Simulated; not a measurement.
# ErS5SeGe6, PBE: a self-consistent calculation at fixed positions

Program: an electronic-structure code (development build), plane waves with its own PAW datasets. The cell is a crystal's, with a point defect. It was generated, and needn't be a real material.

## Input

Lengths are in Å, energies in eV and positions fractional. Keys for the starting density, mixing and convergence are left out.

```yaml
crystal:
  lattice:
    - [2.735392, 4.880391, -0.031468]
    - [-2.737841, 4.881805, -0.02507]
    - [-0.009987, -0.050951, 8.812354]
  atoms:
    - { symbol: Er, position: [0.012154, 0.021105, 0.012039] }
    - { symbol: S, position: [0.486308, 0.530167, 0.248195] }
    - { symbol: Se, position: [0.499468, 0.036786, 0.244229] }
    - { symbol: S, position: [0.997001, 0.495277, 0.244204] }
    - { symbol: S, position: [0.981895, 0.506684, 0.762545] }
    - { symbol: S, position: [0.474272, 0.022467, 0.749187] }
    - { symbol: S, position: [0.492148, 0.487194, 0.739773] }
    - { symbol: Ge, position: [0.331588, 0.331674, 0.50368] }
    - { symbol: Ge, position: [0.674309, 0.691207, 0.496078] }
    - { symbol: Ge, position: [0.31181, 0.36848, 0.995714] }
    - { symbol: Ge, position: [0.670232, 0.668386, 0.999715] }
    - { symbol: Ge, position: [0.985775, 0.993482, 0.369062] }
    - { symbol: Ge, position: [0.008731, 0.98815, 0.6742] }
kpoints:
  mp_grid: { grid: [4, 4, 2], shift: [0.0, 0.0, 0.5] }
magnetization:
  spin_polarized: false
scf:
  occupations: { method: fermi_dirac }
  lower_state_search: "off"
hamiltonian:
  pseudopotentials: { kind: paw }
  xc: pbe
basis:
  ecutwfc: 420
```

## Result

- Free energy: -47830.2966 eV per cell, -3679.2536 eV per atom (its zero depends on the PAW datasets)
- Energy extrapolated to zero smearing: -47829.9324 eV per cell
- Valence electrons: 152
- k-points at the start of the run: 16
- Spin: not polarised

Electrons near each atom are the smooth valence density's integral over a sphere (radii in Å: Er 1.40, S 1.32, Se 1.40, Ge 1.40). The spheres may overlap, only waves up to 11 Å⁻¹ are summed, and the values aren't ionic charges.

| Atom | Electrons |
|---|---|
| Er 1 | 19.99 |
| S 2 | 5.23 |
| Se 3 | 15.03 |
| S 4 | 5.28 |
| S 5 | 5.28 |
| S 6 | 5.25 |
| S 7 | 5.25 |
| Ge 8 | 12.71 |
| Ge 9 | 12.64 |
| Ge 10 | 12.85 |
| Ge 11 | 12.83 |
| Ge 12 | 12.60 |
| Ge 13 | 12.64 |

Long-wave Fourier components of the smooth valence density, as its integral over the cell times exp(-iG·r), in electrons:

| h k l | d, Å | Re | Im |
|---|---|---|---|
| 0 0 1 | 8.812 | 6.41 | -8.86 |
| 1 1 0 | 4.881 | -1.46 | 2.45 |
| 0 1 0 | 4.775 | 17.8 | -1.87 |
| 1 0 0 | 4.773 | 2.52 | -2.11 |
| 0 0 2 | 4.406 | 22.2 | -1.13 |
| 1 1 -1 | 4.291 | 3.54 | -14.3 |
| 1 1 1 | 4.249 | 7.69 | 3.82 |
| 1 0 -1 | 4.210 | 3.61 | -11.7 |
| 0 1 -1 | 4.205 | 2.40 | 6.29 |
| 0 1 1 | 4.192 | -0.64 | -10.7 |
| 1 0 1 | 4.183 | 7.56 | 6.85 |
| 1 1 -2 | 3.289 | 1.86 | -3.25 |
| 1 1 2 | 3.252 | -0.32 | -4.63 |
| 1 0 -2 | 3.250 | 6.59 | -1.58 |

This state isn't known to be the ground state.
